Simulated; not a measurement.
# Os2LuGa2, PBEsol: a self-consistent calculation at fixed positions

Program: an electronic-structure code (development build), plane waves with its own PAW datasets. The cell is a known structure type with other elements put in, at an estimated volume. It was generated, and needn't be a real material.

## Input

Lengths are in Å, energies in eV and positions fractional. Keys for the starting density, mixing and convergence are left out.

```yaml
crystal:
  lattice:
    - [0.0, 4.235547, 0.0]
    - [4.235547, 0.0, 0.0]
    - [2.117774, 2.117774, -4.921303]
  atoms:
    - { symbol: Os, position: [0.75, 0.25, 0.5] }
    - { symbol: Os, position: [0.25, 0.75, 0.5] }
    - { symbol: Lu, position: [0.0, 0.0, 0.0] }
    - { symbol: Ga, position: [0.375, 0.375, 0.25] }
    - { symbol: Ga, position: [0.625, 0.625, 0.75] }
kpoints:
  mp_grid: { grid: [5, 5, 4], shift: [0.0, 0.0, 0.0] }
magnetization:
  spin_polarized: false
scf:
  occupations: { method: fermi_dirac, width: 0.0497 }
  lower_state_search: "off"
hamiltonian:
  pseudopotentials: { kind: paw }
  xc: pbesol
basis:
  ecutwfc: 420
```

## Result

- Free energy: -44600.3432 eV per cell, -8920.0686 eV per atom (its zero depends on the PAW datasets)
- Energy extrapolated to zero smearing: -44600.3245 eV per cell
- Valence electrons: 83
- k-points at the start of the run: 33
- Spin: not polarised

Electrons near each atom are the smooth valence density's integral over a sphere (radii in Å: Os 1.40, Lu 1.40, Ga 1.40). The spheres may overlap, only waves up to 11 Å⁻¹ are summed, and the values aren't ionic charges.

| Atom | Electrons |
|---|---|
| Os 1 | 14.95 |
| Os 2 | 14.95 |
| Lu 3 | 22.72 |
| Ga 4 | 12.80 |
| Ga 5 | 12.80 |

Long-wave Fourier components of the smooth valence density, as its integral over the cell times exp(-iG·r), in electrons:

| h k l | d, Å | Re | Im |
|---|---|---|---|
| 0 0 1 | 4.921 | -4.57 | 0.00 |
| 0 1 0 | 3.891 | 4.94 | 0.00 |
| 0 1 1 | 3.891 | 4.94 | 0.00 |
| 1 0 0 | 3.891 | 4.94 | 0.00 |
| 1 0 1 | 3.891 | 4.94 | 0.00 |
| 1 -1 0 | 2.995 | 17.2 | 0.00 |
| 1 1 1 | 2.995 | 17.2 | 0.00 |
| 0 1 2 | 2.594 | 27.4 | 0.00 |
| 0 1 -1 | 2.594 | 27.4 | 0.00 |
| 1 0 2 | 2.594 | 27.4 | 0.00 |
| 1 0 -1 | 2.594 | 27.4 | 0.00 |
| 1 1 2 | 2.558 | 30.5 | 0.00 |
| 1 -1 -1 | 2.558 | 30.5 | 0.00 |
| 1 -1 1 | 2.558 | 30.5 | 0.00 |

This state isn't known to be the ground state.
